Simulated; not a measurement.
# Mn2C2, r2SCAN0: a self-consistent calculation at fixed positions

Program: an electronic-structure code (development build), plane waves with its own PAW datasets. The cell is a known structure type with other elements put in, at an estimated volume. It was generated, and needn't be a real material.

## Input

Lengths are in Å, energies in eV and positions fractional. Keys for the starting density, mixing and convergence are left out.

```yaml
crystal:
  lattice:
    - [3.467337, 0.0, 0.0]
    - [0.0, 3.467337, 0.0]
    - [0.0, 0.0, 3.338717]
  atoms:
    - { symbol: Mn, position: [0.5, 0.5, 0.0], spin: 4.5 }
    - { symbol: C, position: [0.0, 0.5, 0.5] }
    - { symbol: C, position: [0.5, 0.0, 0.5] }
    - { symbol: Mn, position: [0.0, 0.0, 0.0], spin: -4.5 }
kpoints:
  mp_grid: { grid: [5, 5, 5], shift: [0, 0, 0] }
magnetization:
  spin_polarized: true
scf:
  occupations: { method: gaussian, width: 0.0424 }
hamiltonian:
  pseudopotentials: { kind: paw }
  xc: r2scan0
basis:
  ecutwfc: 500
```

## Result

- Free energy: -8301.9490 eV per cell, -2075.4873 eV per atom (its zero depends on the PAW datasets)
- Energy extrapolated to zero smearing: -8301.9490 eV per cell
- Valence electrons: 38
- k-points at the start of the run: 18
- Spin: collinear
- Total spin moment of the cell: about 0.0 μB

Electrons near each atom are the smooth valence density's integral over a sphere (radii in Å: Mn 1.40, C 1.06). The spheres may overlap, only waves up to 11 Å⁻¹ are summed, and the values aren't ionic charges. The spin moments are the program's own, from other spheres that don't overlap.

| Atom | Electrons | Spin moment, μB |
|---|---|---|
| Mn 1 | 14.56 | 4.02 |
| C 2 | 3.48 | 0.00 |
| C 3 | 3.48 | 0.01 |
| Mn 4 | 14.56 | -4.02 |

Long-wave Fourier components of the smooth valence density, as its integral over the cell times exp(-iG·r), in electrons:

| h k l | d, Å | Re | Im |
|---|---|---|---|
| 0 0 1 | 3.339 | 16.9 | 0.00 |
| 1 1 0 | 2.452 | 14.5 | 0.00 |
| 1 -1 0 | 2.452 | 14.5 | 0.00 |
| 1 1 1 | 1.976 | 17.0 | 0.00 |
| 1 1 -1 | 1.976 | 17.0 | 0.00 |
| 1 -1 1 | 1.976 | 17.0 | 0.00 |
| 1 -1 -1 | 1.976 | 17.0 | 0.00 |
| 0 2 0 | 1.734 | 14.4 | 0.00 |
| 2 0 0 | 1.734 | 14.4 | 0.00 |
| 0 0 2 | 1.669 | 13.2 | 0.00 |
| 0 2 1 | 1.539 | 10.1 | 0.00 |
| 0 2 -1 | 1.539 | 10.1 | 0.00 |
| 2 0 1 | 1.539 | 10.2 | 0.00 |
| 2 0 -1 | 1.539 | 10.2 | 0.00 |

This state isn't known to be the ground state.
